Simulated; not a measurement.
# Ag2Sb4, a composed functional: a self-consistent calculation at fixed positions

Program: an electronic-structure code (development build), plane waves with its own PAW datasets. The cell is a known structure type with other elements put in, at an estimated volume. It was generated, and needn't be a real material.

## Input

Lengths are in Å, energies in eV and positions fractional. Keys for the starting density, mixing and convergence are left out.

```yaml
crystal:
  lattice:
    - [6.119314, 0.0, 0.0]
    - [0.0, 6.887897, 0.0]
    - [0.0, 0.0, 3.307217]
  atoms:
    - { symbol: Ag, position: [0.0, 0.0, 0.0] }
    - { symbol: Ag, position: [0.5, 0.5, 0.5] }
    - { symbol: Sb, position: [0.1848, 0.3596, 0.0] }
    - { symbol: Sb, position: [0.8152, 0.6404, 0.0] }
    - { symbol: Sb, position: [0.6848, 0.1404, 0.5] }
    - { symbol: Sb, position: [0.3152, 0.8596, 0.5] }
kpoints:
  mp_grid: { grid: [3, 3, 5], shift: [0.5, 0.5, 0.0] }
magnetization:
  spin_polarized: false
scf:
  occupations: { method: gaussian, width: 0.0426 }
  lower_state_search: "off"
hamiltonian:
  pseudopotentials: { kind: paw }
  xc:
    exchange: { pbe: { weight: 1.0, kappa: 0.54, mu: 0.2008 } }
    correlation: pbe
basis:
  ecutwfc: 420
```

## Result

- Free energy: -40984.1592 eV per cell, -6830.6932 eV per atom (its zero depends on the PAW datasets)
- Energy extrapolated to zero smearing: -40984.1580 eV per cell
- Valence electrons: 98
- k-points at the start of the run: 12
- Spin: not polarised

Electrons near each atom are the smooth valence density's integral over a sphere (radii in Å: Ag 1.40, Sb 1.40). The spheres may overlap, only waves up to 11 Å⁻¹ are summed, and the values aren't ionic charges.

| Atom | Electrons |
|---|---|
| Ag 1 | 18.33 |
| Ag 2 | 18.33 |
| Sb 3 | 13.11 |
| Sb 4 | 13.11 |
| Sb 5 | 13.11 |
| Sb 6 | 13.11 |

Long-wave Fourier components of the smooth valence density, as its integral over the cell times exp(-iG·r), in electrons:

| h k l | d, Å | Re | Im |
|---|---|---|---|
| 1 1 0 | 4.575 | 19.7 | 0.00 |
| 1 -1 0 | 4.575 | 19.7 | 0.00 |
| 0 2 0 | 3.444 | 20.0 | 0.00 |
| 2 0 0 | 3.060 | 1.02 | 0.00 |
| 1 2 0 | 3.001 | 31.8 | 0.00 |
| 1 -2 0 | 3.001 | -31.8 | 0.00 |
| 0 1 1 | 2.981 | 2.66 | 0.00 |
| 0 1 -1 | 2.981 | 2.66 | 0.00 |
| 1 0 1 | 2.909 | 38.4 | 0.00 |
| 1 0 -1 | 2.909 | 38.4 | 0.00 |
| 2 1 0 | 2.796 | -18.8 | 0.00 |
| 2 -1 0 | 2.796 | 18.8 | 0.00 |
| 1 1 1 | 2.680 | -22.7 | 0.00 |
| 1 1 -1 | 2.680 | -22.7 | 0.00 |

This state isn't known to be the ground state.
